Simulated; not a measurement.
# TiNaTe2, r2SCAN with spin-orbit coupling: a self-consistent calculation at fixed positions

Program: an electronic-structure code (development build), plane waves with its own PAW datasets. The cell is a known structure type with other elements put in, then strained and with its atoms displaced. It was generated, and needn't be a real material.

## Input

Lengths are in Å, energies in eV and positions fractional. Keys for the starting density, mixing and convergence are left out.

```yaml
crystal:
  lattice:
    - [1.908802, 3.233151, -0.13875]
    - [-1.900937, 3.228611, -0.045714]
    - [-2.08754, 0.86408, 7.711559]
  atoms:
    - { symbol: Ti, position: [0.990652, 0.008268, 0.004216] }
    - { symbol: Na, position: [0.518381, 0.011395, 0.488407] }
    - { symbol: Te, position: [0.264943, 0.502175, 0.82656] }
    - { symbol: Te, position: [0.688922, 0.554688, 0.174822] }
kpoints:
  mp_grid: { grid: [6, 6, 3], shift: [0.5, 0.5, 0.5] }
magnetization:
  noncollinear: true
  spin_orbit: true
scf:
  occupations: { method: fermi_dirac }
hamiltonian:
  pseudopotentials: { kind: paw_fr }
  xc: r2scan
basis:
  ecutwfc: 500
```

## Result

- Free energy: -17960.5782 eV per cell, -4490.1445 eV per atom (its zero depends on the PAW datasets)
- Energy extrapolated to zero smearing: -17960.5337 eV per cell
- Valence electrons: 53
- k-points at the start of the run: 54
- Spin: spinor wavefunctions, with every site's spin moment under 0.01 μB

Electrons near each atom are the smooth valence density's integral over a sphere (radii in Å: Ti 1.40, Na 1.40, Te 1.40). The spheres may overlap, only waves up to 11 Å⁻¹ are summed, and the values aren't ionic charges.

| Atom | Electrons |
|---|---|
| Ti 1 | 11.48 |
| Na 2 | 8.20 |
| Te 3 | 14.45 |
| Te 4 | 14.50 |

Long-wave Fourier components of the smooth valence density, as its integral over the cell times exp(-iG·r), in electrons:

| h k l | d, Å | Re | Im |
|---|---|---|---|
| 0 0 1 | 7.680 | 16.0 | -0.95 |
| 0 0 2 | 3.840 | 2.51 | 0.71 |
| 0 1 1 | 3.251 | -5.13 | 0.52 |
| 1 1 0 | 3.221 | 2.55 | 1.27 |
| 1 0 0 | 3.215 | -3.67 | 0.56 |
| 1 0 -1 | 3.214 | -4.85 | -3.54 |
| 0 1 0 | 3.142 | -4.74 | 2.58 |
| 1 1 1 | 3.063 | -2.28 | -0.29 |
| 1 1 -1 | 2.885 | 30.2 | -1.94 |
| 0 1 2 | 2.865 | 26.1 | -2.62 |
| 1 0 1 | 2.768 | 26.3 | 1.78 |
| 1 0 -2 | 2.765 | -10.7 | 0.66 |
| 0 1 -1 | 2.655 | -9.51 | 2.49 |
| 1 1 2 | 2.577 | -13.7 | 0.56 |

A later search on this cell and these settings reached a state 12 meV per atom lower, so the state above isn't the ground state.
